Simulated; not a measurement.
# CH4, a composed functional: a self-consistent calculation at fixed positions

Program: an electronic-structure code (development build), plane waves with its own PAW datasets. The system is an isolated atom, molecule or cluster in a periodic box.

## Input

Lengths are in Å, energies in eV and positions fractional. Keys for the starting density, mixing and convergence are left out.

```yaml
crystal:
  lattice:
    - [9.098305, 0.0, 0.0]
    - [0.0, 8.775106, 0.0]
    - [0.0, 0.0, 9.073117]
  atoms:
    - { symbol: C, position: [0.492760326, 0.502460911, 0.509795367] }
    - { symbol: H, position: [0.405688313, 0.42063038, 0.554888049] }
    - { symbol: H, position: [0.594311687, 0.430484816, 0.458504502] }
    - { symbol: H, position: [0.52445634, 0.57936962, 0.593185445] }
    - { symbol: H, position: [0.439109907, 0.556165752, 0.406814555] }
kpoints:
  mp_grid: { grid: [1, 1, 1], shift: [0, 0, 0] }
magnetization:
  spin_polarized: false
scf:
  occupations: { method: fermi_dirac, width: 0.0249 }
hamiltonian:
  pseudopotentials: { kind: paw }
  xc: { exchange: pbe, correlation: pbe, exx: { coeff: 0.281 } }
basis:
  ecutwfc: 420
```

## Result

- Free energy: -315.6282 eV per cell, -63.1256 eV per atom (its zero depends on the PAW datasets)
- Valence electrons: 8
- k-points at the start of the run: 1
- Spin: not polarised

Electrons near each atom are the smooth valence density's integral over a sphere (radii in Å: C 1.06, H 0.66). The spheres may overlap, only waves up to 11 Å⁻¹ are summed, and the values aren't ionic charges.

| Atom | Electrons |
|---|---|
| C 1 | 4.40 |
| H 2 | 0.81 |
| H 3 | 0.74 |
| H 4 | 0.92 |
| H 5 | 0.80 |

Long-wave Fourier components of the smooth valence density, as its integral over the cell times exp(-iG·r), in electrons:

| h k l | d, Å | Re | Im |
|---|---|---|---|
| 1 0 0 | 9.098 | -7.19 | -0.38 |
| 0 0 1 | 9.073 | -7.19 | 0.31 |
| 0 1 0 | 8.775 | -7.18 | -0.02 |
| 1 0 1 | 6.425 | 6.51 | 0.01 |
| 1 0 -1 | 6.425 | 6.42 | 0.62 |
| 1 1 0 | 6.316 | 6.49 | 0.26 |
| 1 -1 0 | 6.316 | 6.44 | 0.42 |
| 0 1 1 | 6.308 | 6.46 | -0.17 |
| 0 1 -1 | 6.308 | 6.47 | 0.34 |
| 1 1 1 | 5.184 | -5.87 | -0.22 |
| 1 1 -1 | 5.184 | -5.85 | -0.34 |
| 1 -1 1 | 5.184 | -5.86 | 0.15 |
| 1 -1 -1 | 5.184 | -5.75 | -0.73 |
| 2 0 0 | 4.549 | 5.22 | 0.60 |

This state isn't known to be the ground state.
